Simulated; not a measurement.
# SnPtHf, HSE06 with spin-orbit coupling: a self-consistent calculation at fixed positions

Program: an electronic-structure code (development build), plane waves with its own PAW datasets. The cell is a crystal's, with a point defect. It was generated, and needn't be a real material.

## Input

Lengths are in Å, energies in eV and positions fractional. Keys for the starting density, mixing and convergence are left out.

```yaml
crystal:
  lattice:
    - [-0.002347, 3.164471, 3.112396]
    - [3.02568, 0.134416, 2.975633]
    - [3.070993, 3.073021, 0.089103]
  atoms:
    - { symbol: Sn, position: [0.571753, 0.422596, 0.478497] }
    - { symbol: Pt, position: [0.031344, 0.072796, 0.966348] }
    - { symbol: Hf, position: [0.229775, 0.217025, 0.293632] }
kpoints:
  mp_grid: { grid: [3, 3, 3], shift: [0, 0, 0] }
magnetization:
  noncollinear: true
  spin_orbit: true
scf:
  occupations: { method: fermi_dirac }
hamiltonian:
  pseudopotentials: { kind: paw_fr }
  xc: hse06
basis:
  ecutwfc: 420
```

## Result

The hybrid ran on the mesh above. Its free energy and density were then corrected to a 5×5×5 mesh, by adding the change that a PBE run showed between the two meshes.

- Free energy: -34285.0752 eV per cell, -11428.3584 eV per atom (its zero depends on the PAW datasets)
- Valence electrons: 58
- k-points at the start of the run: 14
- Spin: spinor wavefunctions, with every site's spin moment under 0.01 μB

Electrons near each atom are the smooth valence density's integral over a sphere (radii in Å: Sn 1.40, Pt 1.40, Hf 1.40). The spheres may overlap, only waves up to 11 Å⁻¹ are summed, and the values aren't ionic charges.

| Atom | Electrons |
|---|---|
| Sn 1 | 12.85 |
| Pt 2 | 17.46 |
| Hf 3 | 24.75 |

Long-wave Fourier components of the smooth valence density, as the integral over the cell of the density times exp(-iG·r), in electrons:

| h k l | d, Å | Re | Im |
|---|---|---|---|
| 1 0 0 | 3.591 | 6.35 | -17.5 |
| 1 1 1 | 3.586 | 0.94 | 12.3 |
| 0 0 1 | 3.447 | -2.25 | -16.8 |
| 0 1 0 | 3.379 | 6.69 | -27.8 |
| 0 1 1 | 3.049 | -0.15 | 3.32 |
| 1 0 1 | 3.045 | 1.48 | 0.16 |
| 1 1 0 | 2.993 | 0.28 | -12.1 |
| 2 1 1 | 2.219 | 25.0 | -3.63 |
| 1 1 2 | 2.171 | 25.5 | -2.72 |
| 1 0 -1 | 2.154 | 23.5 | -0.91 |
| 1 -1 0 | 2.139 | 23.3 | -3.79 |
| 1 2 1 | 2.118 | 21.3 | 1.39 |
| 0 1 -1 | 2.059 | 21.5 | 3.58 |
| 2 1 2 | 1.877 | -0.56 | -12.7 |

This state isn't known to be the ground state.
